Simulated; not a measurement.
# Ag2F6Rb2, a composed functional: a self-consistent calculation at fixed positions

Program: an electronic-structure code (development build), plane waves with its own PAW datasets. The cell is disordered. It was generated, and needn't be a real material.

## Input

Lengths are in Å, energies in eV and positions fractional. Keys for the starting density, mixing and convergence are left out.

```yaml
crystal:
  lattice:
    - [5.467712, -0.73492, -0.302306]
    - [-0.446889, 5.335833, -0.235463]
    - [-0.120965, -0.596996, 5.92625]
  atoms:
    - { symbol: Ag, position: [0.241482, 0.374131, 0.574193] }
    - { symbol: Ag, position: [0.463607, 0.58126, 0.022324] }
    - { symbol: F, position: [0.998286, 0.446798, 0.851347] }
    - { symbol: F, position: [0.133384, 0.624357, 0.310652] }
    - { symbol: Rb, position: [0.79468, 0.752938, 0.609584] }
    - { symbol: Rb, position: [0.789213, 0.1758, 0.165501] }
    - { symbol: F, position: [0.335828, 0.841886, 0.5056] }
    - { symbol: F, position: [0.289091, 0.036449, 0.180164] }
    - { symbol: F, position: [0.059598, 0.789126, 0.041955] }
    - { symbol: F, position: [0.537529, 0.179823, 0.691673] }
kpoints:
  mp_grid: { grid: [4, 4, 3], shift: [0.5, 0.0, 0.5] }
magnetization:
  spin_polarized: false
scf:
  occupations: { method: fermi_dirac }
  lower_state_search: "off"
hamiltonian:
  pseudopotentials: { kind: paw }
  xc:
    exchange: { pbe: { weight: 1.0, kappa: 1.23, mu: 0.1629 } }
    correlation: lyp
basis:
  ecutwfc: 420
```

## Result

- Free energy: -26385.5626 eV per cell, -2638.5563 eV per atom (its zero depends on the PAW datasets)
- Energy extrapolated to zero smearing: -26385.4537 eV per cell
- Valence electrons: 98
- k-points at the start of the run: 24
- Spin: not polarised

Electrons near each atom are the smooth valence density's integral over a sphere (radii in Å: Ag 1.40, F 0.96, Rb 1.40). The spheres may overlap, only waves up to 11 Å⁻¹ are summed, and the values aren't ionic charges.

| Atom | Electrons |
|---|---|
| Ag 1 | 17.91 |
| Ag 2 | 17.73 |
| F 3 | 6.64 |
| F 4 | 6.63 |
| Rb 5 | 7.48 |
| Rb 6 | 7.48 |
| F 7 | 6.57 |
| F 8 | 6.58 |
| F 9 | 6.57 |
| F 10 | 6.60 |

Long-wave Fourier components of the smooth valence density, as the integral over the cell of the density times exp(-iG·r), in electrons:

| h k l | d, Å | Re | Im |
|---|---|---|---|
| 0 0 1 | 5.871 | 1.47 | 1.68 |
| 1 0 0 | 5.375 | -5.93 | -24.8 |
| 0 1 0 | 5.171 | -19.0 | 3.71 |
| 1 -1 0 | 4.229 | -0.56 | 8.56 |
| 0 1 -1 | 4.227 | -13.3 | 18.1 |
| 1 0 -1 | 4.165 | 0.61 | 13.0 |
| 1 0 1 | 3.790 | -6.98 | 7.61 |
| 0 1 1 | 3.607 | 4.51 | 0.28 |
| 1 -1 1 | 3.526 | -1.90 | 4.06 |
| 1 1 0 | 3.369 | -0.32 | 11.5 |
| 1 -1 -1 | 3.345 | 4.98 | -8.78 |
| 1 1 -1 | 3.151 | 29.3 | 6.59 |
| 0 0 2 | 2.936 | 15.2 | -22.9 |
| 0 1 -2 | 2.747 | -6.05 | 19.0 |

This state isn't known to be the ground state.
